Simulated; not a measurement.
# C4Ga4Tb2, r2SCAN: a self-consistent calculation at fixed positions

Program: an electronic-structure code (development build), plane waves with its own PAW datasets. The cell is a slab in vacuum. It was generated, and needn't be a real material.

## Input

Lengths are in Å, energies in eV and positions fractional. Keys for the starting density, mixing and convergence are left out.

```yaml
crystal:
  lattice:
    - [4.089861, 0.0, 0.0]
    - [-0.194112, 6.004985, 0.0]
    - [0.0, 0.0, 22.0585805]
  atoms:
    - { symbol: C, position: [0.494585, 0.185319, 0.56403888] }
    - { symbol: C, position: [0.503208, 0.336779, 0.426461] }
    - { symbol: C, position: [0.499563, 0.844244, 0.47377623] }
    - { symbol: C, position: [0.522194, 0.70263, 0.61112837] }
    - { symbol: Ga, position: [0.505985, 0.399494, 0.61466242] }
    - { symbol: Ga, position: [0.50359, 0.145909, 0.47928647] }
    - { symbol: Ga, position: [0.502529, 0.64147, 0.42269759] }
    - { symbol: Ga, position: [0.51259, 0.892665, 0.55470321] }
    - { symbol: Tb, position: [0.005737, 0.99715, 0.38533758] }
    - { symbol: Tb, position: [0.011344, 0.510036, 0.51880081] }
kpoints:
  mp_grid: { grid: [5, 3, 1], shift: [0.0, 0.0, 0.0] }
magnetization:
  spin_polarized: false
scf:
  occupations: { method: fermi_dirac, width: 0.0142 }
hamiltonian:
  pseudopotentials: { kind: paw }
  xc: r2scan
efield:
  axis: 3
  dipole_correction: true
  amplitude: -0.055
basis:
  ecutwfc: 500
```

## Result

- Free energy: -36057.8082 eV per cell, -3605.7808 eV per atom (its zero depends on the PAW datasets)
- Energy extrapolated to zero smearing: -36057.8051 eV per cell
- Valence electrons: 106
- k-points at the start of the run: 8
- Spin: not polarised

Electrons near each atom are the smooth valence density's integral over a sphere (radii in Å: C 1.06, Ga 1.40, Tb 1.40). The spheres may overlap, only waves up to 11 Å⁻¹ are summed, and the values aren't ionic charges.

| Atom | Electrons |
|---|---|
| C 1 | 4.22 |
| C 2 | 4.02 |
| C 3 | 4.34 |
| C 4 | 3.87 |
| Ga 5 | 12.92 |
| Ga 6 | 13.87 |
| Ga 7 | 13.19 |
| Ga 8 | 13.78 |
| Tb 9 | 16.73 |
| Tb 10 | 16.78 |

Long-wave Fourier components of the smooth valence density, as its integral over the cell times exp(-iG·r), in electrons:

| h k l | d, Å | Re | Im |
|---|---|---|---|
| 0 0 1 | 22.059 | -92.9 | -3.25 |
| 0 0 2 | 11.029 | 59.9 | 4.62 |
| 0 0 3 | 7.353 | -21.9 | -3.35 |
| 0 1 0 | 6.005 | -0.17 | 1.76 |
| 0 1 1 | 5.794 | 4.36 | -14.1 |
| 0 1 -1 | 5.794 | -2.14 | 10.9 |
| 0 0 4 | 5.515 | -6.12 | 0.02 |
| 0 1 2 | 5.274 | -7.90 | 18.4 |
| 0 1 -2 | 5.274 | 1.32 | -16.5 |
| 0 1 3 | 4.651 | 8.43 | -11.8 |
| 0 1 -3 | 4.651 | 2.12 | 12.3 |
| 0 0 5 | 4.412 | 16.5 | 3.98 |
| 1 0 0 | 4.088 | -26.4 | 0.49 |
| 0 1 4 | 4.062 | -5.13 | -2.32 |

This state isn't known to be the ground state.
